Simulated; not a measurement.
# RuNi2, a composed functional: a self-consistent calculation at fixed positions

Program: an electronic-structure code (development build), plane waves with its own PAW datasets. The cell is a known structure type with other elements put in, at an estimated volume. It was generated, and needn't be a real material.

## Input

Lengths are in Å, energies in eV and positions fractional. Keys for the starting density, mixing and convergence are left out.

```yaml
crystal:
  lattice:
    - [0.0, 2.594124, 2.594124]
    - [2.594124, 0.0, 2.594124]
    - [2.594124, 2.594124, 0.0]
  atoms:
    - { symbol: Ru, position: [0.0, 0.0, 0.0], spin: 2.0 }
    - { symbol: Ni, position: [0.25, 0.25, 0.25], spin: 2.0 }
    - { symbol: Ni, position: [0.75, 0.75, 0.75], spin: 2.0 }
kpoints:
  mp_grid: { grid: [6, 6, 6], shift: [0, 0, 0] }
magnetization:
  spin_polarized: true
scf:
  occupations: { method: fermi_dirac, width: 0.0311 }
hamiltonian:
  pseudopotentials: { kind: paw }
  xc:
    exchange: hjs_pbesol
    correlation: pbesol
    exx: { coeff: 0.179, omega: 0.222 }
basis:
  ecutwfc: 420
```

## Result

- Free energy: -17447.9031 eV per cell, -5815.9677 eV per atom (its zero depends on the PAW datasets)
- Energy extrapolated to zero smearing: -17447.9017 eV per cell
- Valence electrons: 52
- k-points at the start of the run: 16
- Spin: collinear
- Total spin moment of the cell: about 3.9 μB

Electrons near each atom are the smooth valence density's integral over a sphere (radii in Å: Ru 1.40, Ni 1.38). The spheres may overlap, only waves up to 11 Å⁻¹ are summed, and the values aren't ionic charges. The spin moments are the program's own, from other spheres that don't overlap.

| Atom | Electrons | Spin moment, μB |
|---|---|---|
| Ru 1 | 16.17 | 1.56 |
| Ni 2 | 18.59 | 1.16 |
| Ni 3 | 18.59 | 1.16 |

Long-wave Fourier components of the smooth valence density, as its integral over the cell times exp(-iG·r), in electrons:

| h k l | d, Å | Re | Im |
|---|---|---|---|
| 0 1 0 | 2.995 | 9.59 | 0.00 |
| 1 0 0 | 2.995 | 9.59 | 0.00 |
| 1 1 1 | 2.995 | 9.59 | 0.00 |
| 0 0 1 | 2.995 | 9.59 | 0.00 |
| 0 1 1 | 2.594 | -16.8 | 0.00 |
| 1 0 1 | 2.594 | -16.8 | 0.00 |
| 1 1 0 | 2.594 | -16.8 | 0.00 |
| 1 -1 0 | 1.834 | 24.3 | 0.00 |
| 0 1 -1 | 1.834 | 24.3 | 0.00 |
| 1 0 -1 | 1.834 | 24.3 | 0.00 |
| 1 2 1 | 1.834 | 24.3 | 0.00 |
| 2 1 1 | 1.834 | 24.3 | 0.00 |
| 1 1 2 | 1.834 | 24.3 | 0.00 |
| 0 2 1 | 1.564 | 3.41 | 0.00 |

This state isn't known to be the ground state.
